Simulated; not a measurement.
# IrGa2Li, r2SCAN +U with spin-orbit coupling: a self-consistent calculation at fixed positions

Program: an electronic-structure code (development build), plane waves with its own PAW datasets. The cell is a crystal's, with a point defect. It was generated, and needn't be a real material.

## Input

Lengths are in Å, energies in eV and positions fractional. Keys for the starting density, mixing and convergence are left out.

```yaml
crystal:
  lattice:
    - [-0.001145, 3.069838, 3.070219]
    - [3.070726, -0.001924, 3.070999]
    - [3.068727, 3.068619, 7.5e-05]
  atoms:
    - { symbol: Ir, position: [0.982294, 0.025372, 0.986858], spin: 1, spin_axis: [-0.81839, -0.51547, -0.25402] }
    - { symbol: Ga, position: [0.512014, 0.486304, 0.497837] }
    - { symbol: Li, position: [0.246435, 0.197997, 0.270317] }
    - { symbol: Ga, position: [0.733928, 0.777087, 0.751589] }
kpoints:
  mp_grid: { grid: [5, 5, 5], shift: [0.0, 0.0, 0.0] }
magnetization:
  noncollinear: true
  spin_orbit: true
scf:
  occupations: { method: fermi_dirac, width: 0.0119 }
hamiltonian:
  pseudopotentials: { kind: paw_fr }
  xc: r2scan
  hubbard:
    projectors: all-electron-ortho-atomic
    sites: [{ species: Ir, l: d, u_eff: 0.74 }]
basis:
  ecutwfc: 500
```

## Result

- Free energy: -19704.7097 eV per cell, -4926.1774 eV per atom (its zero depends on the PAW datasets)
- Energy extrapolated to zero smearing: -19704.7085 eV per cell
- Valence electrons: 46
- k-points at the start of the run: 125
- Spin: spinor wavefunctions
- Total spin moment of the cell: about (0.0, 0.0, 0.0) μB

Electrons near each atom are the smooth valence density's integral over a sphere (radii in Å: Ir 1.40, Ga 1.40, Li 1.40). The spheres may overlap, only waves up to 11 Å⁻¹ are summed, and the values aren't ionic charges. The spin moments are the program's own, under a smooth weight round each atom that overlaps its neighbours', so an atom can show some of a neighbour's spin and they needn't add up to the total.

| Atom | Electrons | Spin moment (x, y, z), μB |
|---|---|---|
| Ir 1 | 16.00 | -0.01, -0.01, 0.00 |
| Ga 2 | 12.03 | 0.00, 0.00, 0.00 |
| Li 3 | 3.21 | 0.00, 0.00, 0.00 |
| Ga 4 | 12.25 | 0.00, 0.00, 0.00 |

Eigenvalues of the Hubbard occupation matrices (spin and orbital together):

- Ir 1 5d: 0.77 0.77 0.77 0.77 0.83 0.84 0.89 0.89 0.89 0.89

Long-wave Fourier components of the smooth valence density, as the integral over the cell of the density times exp(-iG·r), in electrons:

| h k l | d, Å | Re | Im |
|---|---|---|---|
| 0 1 0 | 3.547 | 3.99 | 5.06 |
| 1 0 0 | 3.546 | 0.74 | 9.78 |
| 1 1 1 | 3.544 | 0.48 | -7.65 |
| 0 0 1 | 3.544 | 1.52 | 8.64 |
| 1 1 0 | 3.071 | 8.46 | -0.44 |
| 0 1 1 | 3.070 | 8.44 | 1.39 |
| 1 0 1 | 3.070 | 8.16 | 0.80 |
| 1 -1 0 | 2.172 | 22.1 | 2.08 |
| 1 2 1 | 2.171 | 22.3 | -1.02 |
| 0 1 -1 | 2.171 | 22.3 | -1.53 |
| 2 1 1 | 2.171 | 22.7 | 1.10 |
| 1 0 -1 | 2.171 | 22.7 | 0.58 |
| 1 1 2 | 2.170 | 22.7 | 0.53 |
| 0 2 1 | 1.852 | -4.61 | -7.20 |

This state isn't known to be the ground state.
